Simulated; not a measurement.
# Re2LuB2, PBE: a self-consistent calculation at fixed positions

Program: an electronic-structure code (development build), plane waves with its own PAW datasets. The cell is a known structure type with other elements put in, then strained and with its atoms displaced. It was generated, and needn't be a real material.

## Input

Lengths are in Å, energies in eV and positions fractional. Keys for the starting density, mixing and convergence are left out.

```yaml
crystal:
  lattice:
    - [-0.006673, 3.647375, -0.037585]
    - [3.651766, -0.006673, -0.063423]
    - [1.906724, 1.870234, -4.857019]
  atoms:
    - { symbol: Re, position: [0.741804, 0.247918, 0.498352] }
    - { symbol: Re, position: [0.250136, 0.76124, 0.500358] }
    - { symbol: Lu, position: [0.997425, 0.998847, 0.999111] }
    - { symbol: B, position: [0.373817, 0.365022, 0.259804] }
    - { symbol: B, position: [0.620247, 0.629525, 0.750429] }
kpoints:
  mp_grid: { grid: [5, 5, 4], shift: [0.0, 0.0, 0.0] }
magnetization:
  spin_polarized: false
scf:
  occupations: { method: fermi_dirac }
  lower_state_search: "off"
hamiltonian:
  pseudopotentials: { kind: paw }
  xc: pbe
basis:
  ecutwfc: 420
```

## Result

- Free energy: -36780.9212 eV per cell, -7356.1842 eV per atom (its zero depends on the PAW datasets)
- Energy extrapolated to zero smearing: -36780.8658 eV per cell
- Valence electrons: 61
- k-points at the start of the run: 51
- Spin: not polarised

Electrons near each atom are the smooth valence density's integral over a sphere (radii in Å: Re 1.40, Lu 1.40, B 1.15). The spheres may overlap, only waves up to 11 Å⁻¹ are summed, and the values aren't ionic charges.

| Atom | Electrons |
|---|---|
| Re 1 | 14.42 |
| Re 2 | 14.43 |
| Lu 3 | 23.06 |
| B 4 | 3.27 |
| B 5 | 3.18 |

Long-wave Fourier components of the smooth valence density, as its integral over the cell times exp(-iG·r), in electrons:

| h k l | d, Å | Re | Im |
|---|---|---|---|
| 0 0 1 | 4.804 | -2.44 | 0.02 |
| 0 1 1 | 3.452 | 15.2 | 0.30 |
| 1 0 1 | 3.433 | 16.8 | 0.46 |
| 1 0 0 | 3.386 | 15.5 | 0.24 |
| 0 1 0 | 3.373 | 16.9 | 0.07 |
| 1 -1 0 | 2.585 | 4.01 | -0.62 |
| 1 1 1 | 2.574 | 4.04 | 0.45 |
| 0 1 2 | 2.450 | 17.2 | 0.20 |
| 1 0 2 | 2.432 | 15.9 | 0.32 |
| 0 0 2 | 2.402 | 25.3 | 0.40 |
| 1 0 -1 | 2.382 | 16.3 | 0.23 |
| 0 1 -1 | 2.367 | 15.5 | 0.11 |
| 1 1 2 | 2.307 | 25.9 | 0.54 |
| 1 -1 -1 | 2.286 | 25.7 | 0.64 |

This state isn't known to be the ground state.
